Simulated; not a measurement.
# Hg4Br4Ag4S4, PBE: a self-consistent calculation at fixed positions

Program: an electronic-structure code (development build), plane waves with its own PAW datasets. The cell is a slab in vacuum. It was generated, and needn't be a real material.

## Input

Lengths are in Å, energies in eV and positions fractional. Keys for the starting density, mixing and convergence are left out.

```yaml
crystal:
  lattice:
    - [9.601046, 0.0, 0.0]
    - [-0.046045, -10.966515, 0.0]
    - [0.0, 0.0, 19.89973206]
  atoms:
    - { symbol: Hg, position: [0.778021, 0.812385, 0.44626471] }
    - { symbol: Hg, position: [0.246211, 0.396844, 0.55894358] }
    - { symbol: Br, position: [0.96454, 0.850491, 0.56760004] }
    - { symbol: Br, position: [0.011445, 0.281824, 0.46295179] }
    - { symbol: Br, position: [0.469583, 0.898043, 0.56490886] }
    - { symbol: Br, position: [0.521508, 0.289398, 0.44614569] }
    - { symbol: Ag, position: [0.231235, 0.048169, 0.53219292] }
    - { symbol: Ag, position: [0.209109, 0.775334, 0.59725561] }
    - { symbol: Ag, position: [0.76679, 0.449982, 0.41753129] }
    - { symbol: Ag, position: [0.803353, 0.167928, 0.49156052] }
    - { symbol: S, position: [0.757282, 0.003627, 0.42069367] }
    - { symbol: S, position: [0.747819, 0.603934, 0.51707975] }
    - { symbol: S, position: [0.26123, 0.607295, 0.52149541] }
    - { symbol: S, position: [0.236451, 0.014089, 0.40274439] }
    - { symbol: Hg, position: [0.510271, 0.00106, 0.40354187] }
    - { symbol: Hg, position: [0.468832, 0.600611, 0.50370239] }
kpoints:
  mp_grid: { grid: [2, 2, 1], shift: [0.5, 0.0, 0.0] }
magnetization:
  spin_polarized: false
scf:
  occupations: { method: fermi_dirac }
hamiltonian:
  pseudopotentials: { kind: paw }
  xc: pbe
basis:
  ecutwfc: 420
```

## Result

- Free energy: -100353.7936 eV per cell, -6272.1121 eV per atom (its zero depends on the PAW datasets)
- Energy extrapolated to zero smearing: -100353.6493 eV per cell
- Valence electrons: 208
- k-points at the start of the run: 2
- Spin: not polarised

Electrons near each atom are the smooth valence density's integral over a sphere (radii in Å: Hg 1.40, Br 1.40, Ag 1.40, S 1.32). The spheres may overlap, only waves up to 11 Å⁻¹ are summed, and the values aren't ionic charges.

| Atom | Electrons |
|---|---|
| Hg 1 | 18.65 |
| Hg 2 | 18.47 |
| Br 3 | 6.03 |
| Br 4 | 6.05 |
| Br 5 | 5.98 |
| Br 6 | 5.97 |
| Ag 7 | 17.78 |
| Ag 8 | 17.95 |
| Ag 9 | 17.80 |
| Ag 10 | 18.05 |
| S 11 | 5.59 |
| S 12 | 5.06 |
| S 13 | 5.78 |
| S 14 | 4.99 |
| Hg 15 | 18.50 |
| Hg 16 | 18.82 |

Long-wave Fourier components of the smooth valence density, as the integral over the cell of the density times exp(-iG·r), in electrons:

| h k l | d, Å | Re | Im |
|---|---|---|---|
| 0 0 1 | 19.900 | -189 | -9.03 |
| 0 1 0 | 10.966 | 16.6 | 11.1 |
| 0 0 2 | 9.950 | 140 | 13.9 |
| 0 1 1 | 9.605 | -24.4 | -16.5 |
| 0 1 -1 | 9.605 | -0.86 | 0.09 |
| 1 0 0 | 9.601 | -18.8 | -2.54 |
| 1 0 1 | 8.647 | 52.8 | 12.3 |
| 1 0 -1 | 8.647 | -19.7 | -10.2 |
| 0 1 2 | 7.369 | 21.1 | 13.7 |
| 0 1 -2 | 7.369 | -15.4 | -12.1 |
| 1 -1 0 | 7.239 | -4.63 | 5.92 |
| 1 1 0 | 7.209 | 6.39 | -11.3 |
| 1 0 2 | 6.909 | -74.0 | -15.1 |
| 1 0 -2 | 6.909 | 52.4 | 19.9 |

This state isn't known to be the ground state.
